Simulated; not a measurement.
# Cs3Se2O8H, a composed functional: a self-consistent calculation at fixed positions

Program: an electronic-structure code (development build), plane waves with its own PAW datasets. The cell matches entry 2100809 of the Crystallography Open Database, at 1.036 times its volume per atom.

## Input

Lengths are in Å, energies in eV and positions fractional. Keys for the starting density, mixing and convergence are left out.

```yaml
crystal:
  lattice:
    - [5.50935969, 3.22889725, 0.0]
    - [5.50935969, -3.22889725, 0.0]
    - [3.26401398, 0.0, -7.89952268]
  atoms:
    - { symbol: Cs, position: [0.0, 0.0, 0.0] }
    - { symbol: Cs, position: [0.19761, 0.19761, 0.39275] }
    - { symbol: Cs, position: [0.80239, 0.80239, 0.60725] }
    - { symbol: Se, position: [0.42686, 0.42686, 0.76527] }
    - { symbol: Se, position: [0.57314, 0.57314, 0.23473] }
    - { symbol: O, position: [0.6978, 0.27512, 0.30896] }
    - { symbol: O, position: [0.72488, 0.3022, 0.69104] }
    - { symbol: O, position: [0.3022, 0.72488, 0.69104] }
    - { symbol: O, position: [0.27512, 0.6978, 0.30896] }
    - { symbol: O, position: [0.3905, 0.3905, 0.9789] }
    - { symbol: O, position: [0.6095, 0.6095, 0.0211] }
    - { symbol: O, position: [0.28748, 0.28748, 0.7374] }
    - { symbol: O, position: [0.71252, 0.71252, 0.2626] }
    - { symbol: H, position: [0.5, 0.5, 0.0] }
kpoints:
  mp_grid: { grid: [4, 4, 3], shift: [0.5, 0.5, 0.5] }
magnetization:
  spin_polarized: false
scf:
  occupations: { method: fermi_dirac }
  lower_state_search: "off"
hamiltonian:
  pseudopotentials: { kind: paw }
  xc: { exchange: { rpw86: 0.29, slater: 0.71 }, correlation: lda }
basis:
  ecutwfc: 420
```

## Result

- Free energy: -32134.8742 eV per cell, -2295.3482 eV per atom (its zero depends on the PAW datasets)
- Energy extrapolated to zero smearing: -32134.8742 eV per cell
- Valence electrons: 108
- k-points at the start of the run: 16
- Spin: not polarised

Electrons near each atom are the smooth valence density's integral over a sphere (radii in Å: Cs 1.40, Se 1.40, O 0.95, H 0.66). The spheres may overlap, only waves up to 11 Å⁻¹ are summed, and the values aren't ionic charges.

| Atom | Electrons |
|---|---|
| Cs 1 | 6.67 |
| Cs 2 | 6.67 |
| Cs 3 | 6.67 |
| Se 4 | 18.06 |
| Se 5 | 18.06 |
| O 6 | 5.74 |
| O 7 | 5.74 |
| O 8 | 5.74 |
| O 9 | 5.74 |
| O 10 | 5.75 |
| O 11 | 5.75 |
| O 12 | 5.74 |
| O 13 | 5.74 |
| H 14 | 0.69 |

Long-wave Fourier components of the smooth valence density, as its integral over the cell times exp(-iG·r), in electrons:

| h k l | d, Å | Re | Im |
|---|---|---|---|
| 0 0 1 | 7.899 | 1.64 | 0.00 |
| 0 1 0 | 5.454 | -31.5 | 0.00 |
| 1 0 0 | 5.454 | -31.5 | 0.00 |
| 1 1 1 | 5.299 | -18.1 | 0.00 |
| 1 1 0 | 5.092 | 27.6 | 0.00 |
| 1 0 1 | 4.990 | 9.68 | 0.00 |
| 0 1 1 | 4.990 | 9.68 | 0.00 |
| 0 1 -1 | 4.112 | -22.0 | 0.00 |
| 1 0 -1 | 4.112 | -22.0 | 0.00 |
| 0 0 2 | 3.950 | -31.9 | 0.00 |
| 1 1 2 | 3.932 | -17.1 | 0.00 |
| 1 1 -1 | 3.687 | 31.2 | 0.00 |
| 0 1 2 | 3.564 | 32.6 | 0.00 |
| 1 0 2 | 3.564 | 32.6 | 0.00 |

This state isn't known to be the ground state.
